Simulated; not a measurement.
# Hf4Sn4Ni4, a composed functional: a self-consistent calculation at fixed positions

Program: an electronic-structure code (development build), plane waves with its own PAW datasets. The cell is strained, with displaced atoms. It was generated, and needn't be a real material.

## Input

Lengths are in Å, energies in eV and positions fractional. Keys for the starting density, mixing and convergence are left out.

```yaml
crystal:
  lattice:
    - [-3.045245, 3.190282, 6.082117]
    - [3.341851, -3.064204, 6.167381]
    - [3.180628, 3.114323, 0.105671]
  atoms:
    - { symbol: Hf, position: [0.124383, 0.123895, 0.503106] }
    - { symbol: Hf, position: [0.128934, 0.629479, 0.988404] }
    - { symbol: Hf, position: [0.634362, 0.131139, 0.013612] }
    - { symbol: Hf, position: [0.622293, 0.623135, 0.478822] }
    - { symbol: Sn, position: [0.009829, 0.010327, 0.01361] }
    - { symbol: Sn, position: [0.008951, 0.503268, 0.491345] }
    - { symbol: Sn, position: [0.508503, 0.990717, 0.502345] }
    - { symbol: Sn, position: [0.497279, 0.498359, 0.994912] }
    - { symbol: Ni, position: [0.252268, 0.24383, 0.010739] }
    - { symbol: Ni, position: [0.242366, 0.741, 0.487467] }
    - { symbol: Ni, position: [0.759343, 0.245613, 0.505824] }
    - { symbol: Ni, position: [0.752801, 0.740053, 0.012131] }
kpoints:
  mp_grid: { grid: [3, 3, 4], shift: [0.0, 0.5, 0.5] }
magnetization:
  spin_polarized: false
scf:
  occupations: { method: methfessel_paxton, width: 0.0166 }
  lower_state_search: "off"
hamiltonian:
  pseudopotentials: { kind: paw }
  xc: { exchange: r2scan, correlation: pbe }
basis:
  ecutwfc: 500
```

## Result

- Free energy: -110450.4490 eV per cell, -9204.2041 eV per atom (its zero depends on the PAW datasets)
- Energy extrapolated to zero smearing: -110450.4490 eV per cell
- Valence electrons: 232
- k-points at the start of the run: 18
- Spin: not polarised

Electrons near each atom are the smooth valence density's integral over a sphere (radii in Å: Hf 1.40, Sn 1.40, Ni 1.38). The spheres may overlap, only waves up to 11 Å⁻¹ are summed, and the values aren't ionic charges.

| Atom | Electrons |
|---|---|
| Hf 1 | 24.19 |
| Hf 2 | 24.20 |
| Hf 3 | 24.12 |
| Hf 4 | 24.15 |
| Sn 5 | 12.64 |
| Sn 6 | 12.57 |
| Sn 7 | 12.55 |
| Sn 8 | 12.64 |
| Ni 9 | 17.54 |
| Ni 10 | 17.60 |
| Ni 11 | 17.59 |
| Ni 12 | 17.54 |

Long-wave Fourier components of the smooth valence density, as the integral over the cell of the density times exp(-iG·r), in electrons:

| h k l | d, Å | Re | Im |
|---|---|---|---|
| 0 1 0 | 7.282 | -1.21 | -0.25 |
| 1 0 0 | 7.154 | 2.24 | -0.71 |
| 1 1 0 | 6.119 | 4.26 | -0.40 |
| 1 -1 0 | 4.468 | 0.07 | 1.49 |
| 0 0 1 | 4.447 | 0.00 | -6.60 |
| 0 1 1 | 3.873 | 1.41 | -1.77 |
| 1 0 1 | 3.796 | 1.73 | 2.40 |
| 1 0 -1 | 3.757 | -3.75 | -2.48 |
| 1 2 0 | 3.737 | -1.64 | -4.46 |
| 0 1 -1 | 3.721 | -1.85 | -1.05 |
| 2 1 0 | 3.685 | 2.38 | 0.32 |
| 1 1 1 | 3.682 | -20.9 | 75.0 |
| 0 2 0 | 3.641 | -23.0 | -83.2 |
| 2 0 0 | 3.577 | -23.7 | -78.2 |

This state isn't known to be the ground state. Spin polarisation was switched off, and a magnetic state may lie much lower.
